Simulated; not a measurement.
# I2O6B2, PBE: a self-consistent calculation at fixed positions

Program: an electronic-structure code (development build), plane waves with its own PAW datasets. The cell is a known structure type with other elements put in, at an estimated volume. It was generated, and needn't be a real material.

## Input

Lengths are in Å, energies in eV and positions fractional. Keys for the starting density, mixing and convergence are left out.

```yaml
crystal:
  lattice:
    - [2.718455, 4.708498, 0.0]
    - [-2.718455, 4.708498, 0.0]
    - [-2.718455, 1.569496, 5.977471]
  atoms:
    - { symbol: I, position: [0.0, 0.0, 0.0] }
    - { symbol: I, position: [0.5, 0.0, 0.5] }
    - { symbol: O, position: [0.9713, 0.7787, 0.75] }
    - { symbol: O, position: [0.25, 0.2213, 0.75] }
    - { symbol: O, position: [0.5287, 0.5, 0.75] }
    - { symbol: O, position: [0.0287, 0.2213, 0.25] }
    - { symbol: O, position: [0.75, 0.7787, 0.25] }
    - { symbol: O, position: [0.4713, 0.5, 0.25] }
    - { symbol: B, position: [0.25, 0.5, 0.75] }
    - { symbol: B, position: [0.75, 0.5, 0.25] }
kpoints:
  mp_grid: { grid: [4, 4, 3], shift: [0.0, 0.0, 0.5] }
magnetization:
  spin_polarized: false
scf:
  occupations: { method: fermi_dirac }
  lower_state_search: "off"
hamiltonian:
  pseudopotentials: { kind: paw }
  xc: pbe
basis:
  ecutwfc: 420
```

## Result

- Free energy: -18733.8545 eV per cell, -1873.3855 eV per atom (its zero depends on the PAW datasets)
- Energy extrapolated to zero smearing: -18733.7816 eV per cell
- Valence electrons: 76
- k-points at the start of the run: 17
- Spin: not polarised

Electrons near each atom are the smooth valence density's integral over a sphere (radii in Å: I 1.40, O 0.95, B 1.15). The spheres may overlap, only waves up to 11 Å⁻¹ are summed, and the values aren't ionic charges.

| Atom | Electrons |
|---|---|
| I 1 | 14.65 |
| I 2 | 14.65 |
| O 3 | 5.59 |
| O 4 | 5.59 |
| O 5 | 5.59 |
| O 6 | 5.59 |
| O 7 | 5.59 |
| O 8 | 5.59 |
| B 9 | 3.79 |
| B 10 | 3.79 |

Long-wave Fourier components of the smooth valence density, as its integral over the cell times exp(-iG·r), in electrons:

| h k l | d, Å | Re | Im |
|---|---|---|---|
| 0 1 0 | 4.169 | 14.7 | 0.00 |
| 1 0 -1 | 4.169 | 14.7 | 0.00 |
| 1 1 1 | 4.169 | 14.7 | 0.00 |
| 1 0 1 | 3.247 | 29.6 | 0.00 |
| 1 1 -1 | 3.247 | 29.6 | 0.00 |
| 0 1 2 | 3.247 | 29.6 | 0.00 |
| 0 0 2 | 2.989 | -8.84 | 0.00 |
| 1 -1 -1 | 2.719 | 9.28 | 0.00 |
| 2 1 0 | 2.719 | 9.28 | 0.00 |
| 1 2 1 | 2.719 | 9.28 | 0.00 |
| 1 2 0 | 2.475 | -17.7 | 0.00 |
| 1 2 2 | 2.475 | 17.7 | 0.00 |
| 1 -1 0 | 2.475 | 17.7 | 0.00 |
| 1 -1 -2 | 2.475 | -17.7 | 0.00 |

This state isn't known to be the ground state.
